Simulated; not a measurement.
# Cl2Fe, a composed functional: a self-consistent calculation at fixed positions

Program: an electronic-structure code (development build), plane waves with its own PAW datasets. The cell is a crystal's, with a point defect. It was generated, and needn't be a real material.

## Input

Lengths are in Å, energies in eV and positions fractional. Keys for the starting density, mixing and convergence are left out.

```yaml
crystal:
  lattice:
    - [1.738334, 3.016049, -0.000627]
    - [-1.758549, 3.027719, 4.0e-06]
    - [0.00572, -2.01517, 5.602348]
  atoms:
    - { symbol: Cl, position: [0.985618, 0.038398, 0.997946] }
    - { symbol: Fe, position: [0.6106, 0.620034, 0.801352] }
    - { symbol: Cl, position: [0.444985, 0.394247, 0.208251] }
kpoints:
  mp_grid: { grid: [4, 4, 2], shift: [0, 0, 0] }
magnetization:
  spin_polarized: false
scf:
  occupations: { method: fermi_dirac }
hamiltonian:
  pseudopotentials: { kind: paw }
  xc: { exchange: pbesol, correlation: pbesol, exx: { coeff: 0.104 } }
basis:
  ecutwfc: 420
```

## Result

The hybrid ran on the mesh above. Its free energy and density were then corrected to a 6×6×3 mesh, by adding the change that a PBEsol run showed between the two meshes.

- Free energy: -6573.7394 eV per cell, -2191.2465 eV per atom (its zero depends on the PAW datasets)
- Valence electrons: 30
- k-points at the start of the run: 20
- Spin: not polarised

Electrons near each atom are the smooth valence density's integral over a sphere (radii in Å: Cl 1.28, Fe 1.40). The spheres may overlap, only waves up to 11 Å⁻¹ are summed, and the values aren't ionic charges.

| Atom | Electrons |
|---|---|
| Cl 1 | 6.52 |
| Fe 2 | 15.46 |
| Cl 3 | 6.37 |

Long-wave Fourier components of the smooth valence density, as the integral over the cell of the density times exp(-iG·r), in electrons:

| h k l | d, Å | Re | Im |
|---|---|---|---|
| 0 0 1 | 5.602 | 11.7 | 7.95 |
| 0 1 0 | 2.987 | -7.74 | 4.98 |
| 1 1 -1 | 2.974 | -9.31 | -3.01 |
| 1 0 0 | 2.970 | -8.62 | 6.51 |
| 0 1 -1 | 2.855 | 8.97 | 6.33 |
| 1 1 0 | 2.843 | 6.16 | -8.72 |
| 1 0 -1 | 2.841 | 7.42 | 7.24 |
| 0 0 2 | 2.801 | -8.32 | 5.51 |
| 0 1 1 | 2.461 | -8.57 | -3.74 |
| 1 1 -2 | 2.454 | -6.90 | 5.61 |
| 1 0 1 | 2.451 | -7.69 | -2.94 |
| 0 1 -2 | 2.253 | 13.2 | -1.29 |
| 1 1 1 | 2.247 | 13.0 | -2.70 |
| 1 0 -2 | 2.246 | 13.3 | -0.69 |

This state isn't known to be the ground state. Spin polarisation was switched off, and a magnetic state may lie much lower.
